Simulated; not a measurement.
# Hg2Ce2, PBE: a self-consistent calculation at fixed positions

Program: an electronic-structure code (development build), plane waves with its own PAW datasets. The cell is a known structure type with other elements put in, at an estimated volume. It was generated, and needn't be a real material.

## Input

Lengths are in Å, energies in eV and positions fractional. Keys for the starting density, mixing and convergence are left out.

```yaml
crystal:
  lattice:
    - [0.0, 6.35185851, 6.35185851]
    - [3.17592925, 0.0, 3.17592925]
    - [3.17592925, 3.17592925, 0.0]
  atoms:
    - { symbol: Hg, position: [0.0, 0.0, 0.0] }
    - { symbol: Hg, position: [0.5, 0.0, 0.0] }
    - { symbol: Ce, position: [0.125, 0.25, 0.25] }
    - { symbol: Ce, position: [0.625, 0.25, 0.25] }
kpoints:
  mp_grid: { grid: [3, 5, 5], shift: [0.0, 0.0, 0.0] }
magnetization:
  spin_polarized: true
scf:
  occupations: { method: fermi_dirac, width: 0.1276 }
hamiltonian:
  pseudopotentials: { kind: paw }
  xc: pbe
basis:
  ecutwfc: 420
```

## Result

- Free energy: -40775.0613 eV per cell, -10193.7653 eV per atom (its zero depends on the PAW datasets)
- Energy extrapolated to zero smearing: -40774.7168 eV per cell
- Valence electrons: 64
- k-points at the start of the run: 24
- Spin: collinear
- Total spin moment of the cell: about 2.4 μB

Electrons near each atom are the smooth valence density's integral over a sphere (radii in Å: Hg 1.40, Ce 1.40). The spheres may overlap, only waves up to 11 Å⁻¹ are summed, and the values aren't ionic charges. The spin moments are the program's own, from other spheres that don't overlap.

| Atom | Electrons | Spin moment, μB |
|---|---|---|
| Hg 1 | 18.94 | 0.04 |
| Hg 2 | 18.94 | 0.04 |
| Ce 3 | 9.51 | 0.87 |
| Ce 4 | 9.51 | 0.87 |

Long-wave Fourier components of the smooth valence density, as its integral over the cell times exp(-iG·r), in electrons:

| h k l | d, Å | Re | Im |
|---|---|---|---|
| 2 0 0 | 3.667 | 28.9 | -12.1 |
| 0 1 0 | 3.667 | 28.9 | -12.1 |
| 0 0 1 | 3.667 | 28.9 | -12.1 |
| 2 1 1 | 3.667 | 28.9 | 12.1 |
| 0 1 1 | 3.176 | 15.9 | 0.00 |
| 2 0 1 | 3.176 | 15.9 | 0.00 |
| 2 1 0 | 3.176 | 15.9 | 0.00 |
| 2 0 -1 | 2.246 | 23.1 | 0.00 |
| 2 -1 0 | 2.246 | 23.1 | 0.00 |
| 4 1 1 | 2.246 | 23.1 | 0.00 |
| 0 1 -1 | 2.246 | 23.1 | 0.00 |
| 2 2 1 | 2.246 | 23.1 | 0.00 |
| 2 1 2 | 2.246 | 23.1 | 0.00 |
| 2 -1 -1 | 1.915 | 14.2 | 2.45 |

This state isn't known to be the ground state. An open f shell has many self-consistent states, and a run often ends in a higher one.
